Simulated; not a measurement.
# Hg3Cl9Bi3, PBE: a self-consistent calculation at fixed positions

Program: an electronic-structure code (development build), plane waves with its own PAW datasets. The cell is a slab in vacuum. It was generated, and needn't be a real material.

## Input

Lengths are in Å, energies in eV and positions fractional. Keys for the starting density, mixing and convergence are left out.

```yaml
crystal:
  lattice:
    - [7.363647, 0.0, 0.0]
    - [-3.43536, 6.454839, 0.0]
    - [0.0, 0.0, 25.96459928]
  atoms:
    - { symbol: Hg, position: [0.938745, 0.620263, 0.50706368] }
    - { symbol: Hg, position: [0.300919, 0.305335, 0.37961772] }
    - { symbol: Hg, position: [0.570922, 0.948094, 0.62093814] }
    - { symbol: Cl, position: [0.776051, 0.75432, 0.55090748] }
    - { symbol: Cl, position: [0.170945, 0.030176, 0.43430965] }
    - { symbol: Cl, position: [0.868409, 0.109908, 0.67263119] }
    - { symbol: Cl, position: [0.772102, 0.313185, 0.55159704] }
    - { symbol: Cl, position: [0.629631, 0.488966, 0.4321632] }
    - { symbol: Cl, position: [0.413433, 0.107462, 0.6708283] }
    - { symbol: Cl, position: [0.240015, 0.777126, 0.55430745] }
    - { symbol: Cl, position: [0.165494, 0.467094, 0.4374957] }
    - { symbol: Cl, position: [0.415789, 0.652866, 0.67201618] }
    - { symbol: Bi, position: [0.248971, 0.291596, 0.56922401] }
    - { symbol: Bi, position: [0.61537, 0.973537, 0.45041734] }
    - { symbol: Bi, position: [0.972494, 0.639821, 0.32736881] }
kpoints:
  mp_grid: { grid: [3, 3, 1], shift: [0.0, 0.0, 0.0] }
magnetization:
  spin_polarized: false
scf:
  occupations: { method: gaussian, width: 0.0848 }
  lower_state_search: "off"
hamiltonian:
  pseudopotentials: { kind: paw }
  xc: pbe
efield:
  axis: 3
  dipole_correction: true
basis:
  ecutwfc: 420
```

## Result

- Free energy: -88340.6880 eV per cell, -5889.3792 eV per atom (its zero depends on the PAW datasets)
- Energy extrapolated to zero smearing: -88340.6289 eV per cell
- Valence electrons: 168
- k-points at the start of the run: 5
- Spin: not polarised

Electrons near each atom are the smooth valence density's integral over a sphere (radii in Å: Hg 1.40, Cl 1.28, Bi 1.40). The spheres may overlap, only waves up to 11 Å⁻¹ are summed, and the values aren't ionic charges.

| Atom | Electrons |
|---|---|
| Hg 1 | 18.87 |
| Hg 2 | 18.65 |
| Hg 3 | 18.70 |
| Cl 4 | 6.32 |
| Cl 5 | 6.24 |
| Cl 6 | 6.14 |
| Cl 7 | 6.23 |
| Cl 8 | 6.15 |
| Cl 9 | 6.13 |
| Cl 10 | 6.25 |
| Cl 11 | 6.19 |
| Cl 12 | 6.16 |
| Bi 13 | 12.35 |
| Bi 14 | 12.46 |
| Bi 15 | 12.57 |

Long-wave Fourier components of the smooth valence density, as its integral over the cell times exp(-iG·r), in electrons:

| h k l | d, Å | Re | Im |
|---|---|---|---|
| 0 0 1 | 25.965 | -132 | 6.39 |
| 0 0 2 | 12.982 | 52.6 | -6.77 |
| 0 0 3 | 8.655 | 9.96 | 1.76 |
| 1 0 0 | 6.500 | -4.26 | -6.46 |
| 0 0 4 | 6.491 | -24.3 | 2.40 |
| 0 1 0 | 6.455 | -2.39 | 1.86 |
| 1 0 1 | 6.306 | -8.52 | -16.5 |
| 1 0 -1 | 6.306 | 11.5 | 23.1 |
| 1 -1 0 | 6.290 | -5.69 | -2.18 |
| 0 1 1 | 6.264 | 1.28 | 22.2 |
| 0 1 -1 | 6.264 | 6.45 | -26.2 |
| 1 -1 1 | 6.114 | -17.2 | -10.1 |
| 1 -1 -1 | 6.114 | 25.2 | 17.1 |
| 1 0 2 | 5.812 | 22.0 | 23.0 |

This state isn't known to be the ground state.
